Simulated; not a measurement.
# La2P2, PBEsol: a self-consistent calculation at fixed positions

Program: an electronic-structure code (development build), plane waves with its own PAW datasets. The cell is a known structure type with other elements put in, then strained and with its atoms displaced. It was generated, and needn't be a real material.

## Input

Lengths are in Å, energies in eV and positions fractional. Keys for the starting density, mixing and convergence are left out.

```yaml
crystal:
  lattice:
    - [3.94239, 0.069878, -0.025052]
    - [-1.910679, 3.344061, -0.003105]
    - [-2.007193, 1.050925, 8.607263]
  atoms:
    - { symbol: La, position: [0.213825, 0.765046, 0.648214] }
    - { symbol: La, position: [0.779624, 0.229279, 0.33188] }
    - { symbol: P, position: [0.399739, 0.696307, 0.164665] }
    - { symbol: P, position: [0.641884, 0.363354, 0.85202] }
kpoints:
  mp_grid: { grid: [5, 5, 2], shift: [0.0, 0.5, 0.5] }
magnetization:
  spin_polarized: false
scf:
  occupations: { method: gaussian, width: 0.1771 }
  lower_state_search: "off"
hamiltonian:
  pseudopotentials: { kind: paw }
  xc: pbesol
basis:
  ecutwfc: 420
```

## Result

- Free energy: -13802.3964 eV per cell, -3450.5991 eV per atom (its zero depends on the PAW datasets)
- Energy extrapolated to zero smearing: -13802.3700 eV per cell
- Valence electrons: 32
- k-points at the start of the run: 25
- Spin: not polarised

Electrons near each atom are the smooth valence density's integral over a sphere (radii in Å: La 1.40, P 1.39). The spheres may overlap, only waves up to 11 Å⁻¹ are summed, and the values aren't ionic charges.

| Atom | Electrons |
|---|---|
| La 1 | 8.34 |
| La 2 | 8.50 |
| P 3 | 4.48 |
| P 4 | 4.21 |

Long-wave Fourier components of the smooth valence density, as its integral over the cell times exp(-iG·r), in electrons:

| h k l | d, Å | Re | Im |
|---|---|---|---|
| 0 0 1 | 8.599 | -5.32 | -0.92 |
| 0 0 2 | 4.300 | -7.78 | -0.36 |
| 1 0 0 | 3.420 | -1.34 | 0.50 |
| 1 0 -1 | 3.353 | -8.00 | 0.24 |
| 0 1 0 | 3.353 | -1.16 | 0.47 |
| 1 -1 -1 | 3.327 | -1.67 | -0.63 |
| 0 1 1 | 3.260 | -6.12 | -1.11 |
| 1 -1 0 | 3.239 | -9.47 | -0.02 |
| 1 0 1 | 3.027 | 2.42 | 1.12 |
| 0 1 -1 | 3.003 | 2.79 | 0.22 |
| 1 -1 -2 | 2.982 | 2.74 | -1.10 |
| 1 0 -2 | 2.893 | 9.16 | -0.77 |
| 0 0 3 | 2.866 | 4.09 | 1.86 |
| 0 1 2 | 2.814 | 8.94 | -0.06 |

This state isn't known to be the ground state.
